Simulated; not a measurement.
# O8B4Ni2, r2SCAN: a self-consistent calculation at fixed positions

Program: an electronic-structure code (development build), plane waves with its own PAW datasets. The cell is strained, with displaced atoms. It was generated, and needn't be a real material.

## Input

Lengths are in Å, energies in eV and positions fractional. Keys for the starting density, mixing and convergence are left out.

```yaml
crystal:
  lattice:
    - [4.599423, 2.586637, 0.047645]
    - [4.745489, -2.831169, 0.067351]
    - [1.353116, -0.021773, -4.198488]
  atoms:
    - { symbol: O, position: [0.500815, 0.805048, 0.014936] }
    - { symbol: O, position: [0.202755, 0.497837, 0.478395] }
    - { symbol: O, position: [0.532892, 0.183002, 0.987134] }
    - { symbol: O, position: [0.789103, 0.483659, 0.522083] }
    - { symbol: B, position: [0.907379, 0.71843, 0.371003] }
    - { symbol: B, position: [0.295328, 0.053326, 0.144111] }
    - { symbol: B, position: [0.06843, 0.281937, 0.611864] }
    - { symbol: B, position: [0.718415, 0.908897, 0.855271] }
    - { symbol: Ni, position: [0.355389, 0.652893, 0.753243] }
    - { symbol: Ni, position: [0.647906, 0.339229, 0.290332] }
    - { symbol: O, position: [0.957841, 0.777746, 0.031976] }
    - { symbol: O, position: [0.227127, 0.054308, 0.431904] }
    - { symbol: O, position: [0.04313, 0.229046, 0.9472] }
    - { symbol: O, position: [0.77673, 0.956195, 0.519265] }
kpoints:
  mp_grid: { grid: [4, 4, 4], shift: [0.5, 0.5, 0.5] }
magnetization:
  spin_polarized: false
scf:
  occupations: { method: fermi_dirac }
  lower_state_search: "off"
hamiltonian:
  pseudopotentials: { kind: paw }
  xc: r2scan
basis:
  ecutwfc: 500
```

## Result

- Free energy: -16869.6739 eV per cell, -1204.9767 eV per atom (its zero depends on the PAW datasets)
- Energy extrapolated to zero smearing: -16869.5179 eV per cell
- Valence electrons: 96
- k-points at the start of the run: 32
- Spin: not polarised

Electrons near each atom are the smooth valence density's integral over a sphere (radii in Å: O 0.95, B 1.15, Ni 1.38). The spheres may overlap, only waves up to 11 Å⁻¹ are summed, and the values aren't ionic charges.

| Atom | Electrons |
|---|---|
| O 1 | 6.05 |
| O 2 | 5.91 |
| O 3 | 5.88 |
| O 4 | 6.00 |
| B 5 | 4.92 |
| B 6 | 5.79 |
| B 7 | 5.25 |
| B 8 | 5.33 |
| Ni 9 | 17.54 |
| Ni 10 | 17.81 |
| O 11 | 6.06 |
| O 12 | 6.24 |
| O 13 | 5.99 |
| O 14 | 6.11 |

Long-wave Fourier components of the smooth valence density, as its integral over the cell times exp(-iG·r), in electrons:

| h k l | d, Å | Re | Im |
|---|---|---|---|
| 0 1 0 | 4.739 | -9.49 | -0.95 |
| 1 0 0 | 4.523 | -12.3 | 1.54 |
| 1 1 0 | 4.460 | 18.0 | 0.23 |
| 0 0 1 | 4.215 | -3.56 | -0.57 |
| 1 1 1 | 3.647 | -1.29 | 0.84 |
| 0 1 1 | 3.416 | -10.6 | 2.23 |
| 1 0 1 | 3.353 | 13.2 | -2.52 |
| 0 1 -1 | 2.937 | 27.3 | 6.24 |
| 1 0 -1 | 2.870 | -20.8 | -2.31 |
| 1 -1 0 | 2.706 | -6.70 | 1.07 |
| 1 1 -1 | 2.692 | -4.87 | -0.95 |
| 1 2 0 | 2.666 | -19.4 | -0.25 |
| 1 2 1 | 2.578 | -24.6 | 1.07 |
| 2 1 0 | 2.550 | -21.6 | 0.75 |

This state isn't known to be the ground state.
